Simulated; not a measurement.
# S6Cu4, PBE +U: a self-consistent calculation at fixed positions

Program: an electronic-structure code (development build), plane waves with its own PAW datasets. The cell is a known structure type with other elements put in, at an estimated volume. It was generated, and needn't be a real material.

## Input

Lengths are in Å, energies in eV and positions fractional. Keys for the starting density, mixing and convergence are left out.

```yaml
crystal:
  lattice:
    - [3.18573155, 4.39930242, 0.0]
    - [3.18573155, -4.39930242, 0.0]
    - [0.0, 0.0, -6.58856516]
  atoms:
    - { symbol: S, position: [0.0629, 0.3855, 0.1508] }
    - { symbol: S, position: [0.9371, 0.6145, 0.6508] }
    - { symbol: S, position: [0.6145, 0.9371, 0.1508] }
    - { symbol: S, position: [0.3855, 0.0629, 0.6508] }
    - { symbol: Cu, position: [0.57, 0.43, 0.3167] }
    - { symbol: Cu, position: [0.43, 0.57, 0.8167] }
    - { symbol: Cu, position: [0.1049, 0.8951, 0.0391] }
    - { symbol: Cu, position: [0.8951, 0.1049, 0.5391] }
    - { symbol: S, position: [0.7947, 0.2053, 0.0] }
    - { symbol: S, position: [0.2053, 0.7947, 0.5] }
kpoints:
  mp_grid: { grid: [4, 4, 3], shift: [0.5, 0.5, 0.5] }
magnetization:
  spin_polarized: true
scf:
  occupations: { method: fermi_dirac, width: 0.0811 }
hamiltonian:
  pseudopotentials: { kind: paw }
  xc: pbe
  hubbard:
    projectors: all-electron-ortho-atomic
    sites:
      - { species: Cu, l: d, u_eff: 4.27 }
      - { species: S, l: p, u_eff: 0.0 }
    v: [{ species: [Cu, S], l: [d, p], v: 1.28, r_cut: 3.29 }]
basis:
  ecutwfc: 420
```

## Result

- Free energy: -31902.3693 eV per cell, -3190.2369 eV per atom (its zero depends on the PAW datasets)
- Energy extrapolated to zero smearing: -31902.3443 eV per cell
- Valence electrons: 112
- k-points at the start of the run: 12
- Spin: collinear, with every site's spin moment under 0.01 μB

Electrons near each atom are the smooth valence density's integral over a sphere (radii in Å: S 1.32, Cu 1.40). The spheres may overlap, only waves up to 11 Å⁻¹ are summed, and the values aren't ionic charges.

| Atom | Electrons |
|---|---|
| S 1 | 5.78 |
| S 2 | 5.78 |
| S 3 | 5.78 |
| S 4 | 5.78 |
| Cu 5 | 17.99 |
| Cu 6 | 17.99 |
| Cu 7 | 18.05 |
| Cu 8 | 18.05 |
| S 9 | 6.44 |
| S 10 | 6.44 |

Long-wave Fourier components of the smooth valence density, as its integral over the cell times exp(-iG·r), in electrons:

| h k l | d, Å | Re | Im |
|---|---|---|---|
| 0 1 0 | 5.160 | 0.10 | 0.00 |
| 1 0 0 | 5.160 | 0.10 | 0.00 |
| 1 -1 0 | 4.399 | 15.5 | 0.00 |
| 0 1 1 | 4.063 | -9.44 | 16.6 |
| 0 1 -1 | 4.063 | 9.44 | 16.6 |
| 1 0 1 | 4.063 | 9.44 | -16.6 |
| 1 0 -1 | 4.063 | -9.44 | -16.6 |
| 1 -1 1 | 3.659 | -19.7 | -8.95 |
| 1 -1 -1 | 3.659 | 19.7 | -8.95 |
| 0 0 2 | 3.294 | 8.59 | -3.09 |
| 1 1 0 | 3.186 | 54.6 | 0.00 |
| 0 1 2 | 2.777 | 37.5 | -30.1 |
| 0 1 -2 | 2.777 | 37.5 | 30.1 |
| 1 0 2 | 2.777 | 37.5 | -30.1 |

This state isn't known to be the ground state.
